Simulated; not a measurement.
# Al4Tb2Sm2Rh, r2SCAN: a self-consistent calculation at fixed positions

Program: an electronic-structure code (development build), plane waves with its own PAW datasets. The cell is a known structure type with other elements put in, then strained and with its atoms displaced. It was generated, and needn't be a real material.

## Input

Lengths are in Å, energies in eV and positions fractional. Keys for the starting density, mixing and convergence are left out.

```yaml
crystal:
  lattice:
    - [0.000562, 4.485827, 0.002192]
    - [4.48975, 0.000562, 0.000754]
    - [2.243392, 2.238067, -10.497818]
  atoms:
    - { symbol: Al, position: [0.045639, 0.550804, 0.878946] }
    - { symbol: Al, position: [0.590398, 0.063816, 0.867537] }
    - { symbol: Al, position: [0.944553, 0.437571, 0.135095] }
    - { symbol: Al, position: [0.447796, 0.923685, 0.139309] }
    - { symbol: Tb, position: [0.188685, 0.198179, 0.628961] }
    - { symbol: Tb, position: [0.812264, 0.813055, 0.37959] }
    - { symbol: Sm, position: [0.337404, 0.337446, 0.31869] }
    - { symbol: Sm, position: [0.666112, 0.667078, 0.668243] }
    - { symbol: Rh, position: [0.986559, 0.015823, 0.002141] }
kpoints:
  mp_grid: { grid: [4, 4, 2], shift: [0.5, 0.0, 0.5] }
magnetization:
  spin_polarized: false
scf:
  occupations: { method: fermi_dirac }
  lower_state_search: standard
hamiltonian:
  pseudopotentials: { kind: paw }
  xc: r2scan
basis:
  ecutwfc: 500
```

## Result

- Free energy: -44986.9559 eV per cell, -4998.5507 eV per atom (its zero depends on the PAW datasets)
- Energy extrapolated to zero smearing: -44986.6492 eV per cell
- Valence electrons: 99
- k-points at the start of the run: 16
- Spin: not polarised

Electrons near each atom are the smooth valence density's integral over a sphere (radii in Å: Al 1.40, Tb 1.40, Sm 1.40, Rh 1.40). The spheres may overlap, only waves up to 11 Å⁻¹ are summed, and the values aren't ionic charges.

| Atom | Electrons |
|---|---|
| Al 1 | 2.06 |
| Al 2 | 2.03 |
| Al 3 | 2.08 |
| Al 4 | 2.06 |
| Tb 5 | 16.86 |
| Tb 6 | 16.88 |
| Sm 7 | 13.92 |
| Sm 8 | 13.90 |
| Rh 9 | 16.41 |

Long-wave Fourier components of the smooth valence density, as its integral over the cell times exp(-iG·r), in electrons:

| h k l | d, Å | Re | Im |
|---|---|---|---|
| 0 0 1 | 10.499 | -15.7 | -0.34 |
| 0 0 2 | 5.250 | -0.83 | -1.58 |
| 0 1 0 | 4.391 | 11.9 | -1.57 |
| 0 1 1 | 4.390 | 13.2 | -2.56 |
| 1 0 0 | 4.388 | 12.9 | 1.69 |
| 1 0 1 | 4.386 | 12.4 | 0.60 |
| 0 1 -1 | 3.780 | 8.69 | -2.12 |
| 0 1 2 | 3.779 | 8.29 | 2.12 |
| 1 0 -1 | 3.779 | 9.04 | -0.33 |
| 1 0 2 | 3.775 | 8.52 | 3.74 |
| 0 0 3 | 3.500 | 46.8 | 0.79 |
| 1 1 1 | 3.174 | 50.8 | -1.47 |
| 1 -1 0 | 3.173 | 50.7 | 3.17 |
| 0 1 -2 | 3.068 | 25.8 | 0.27 |

This state isn't known to be the ground state.
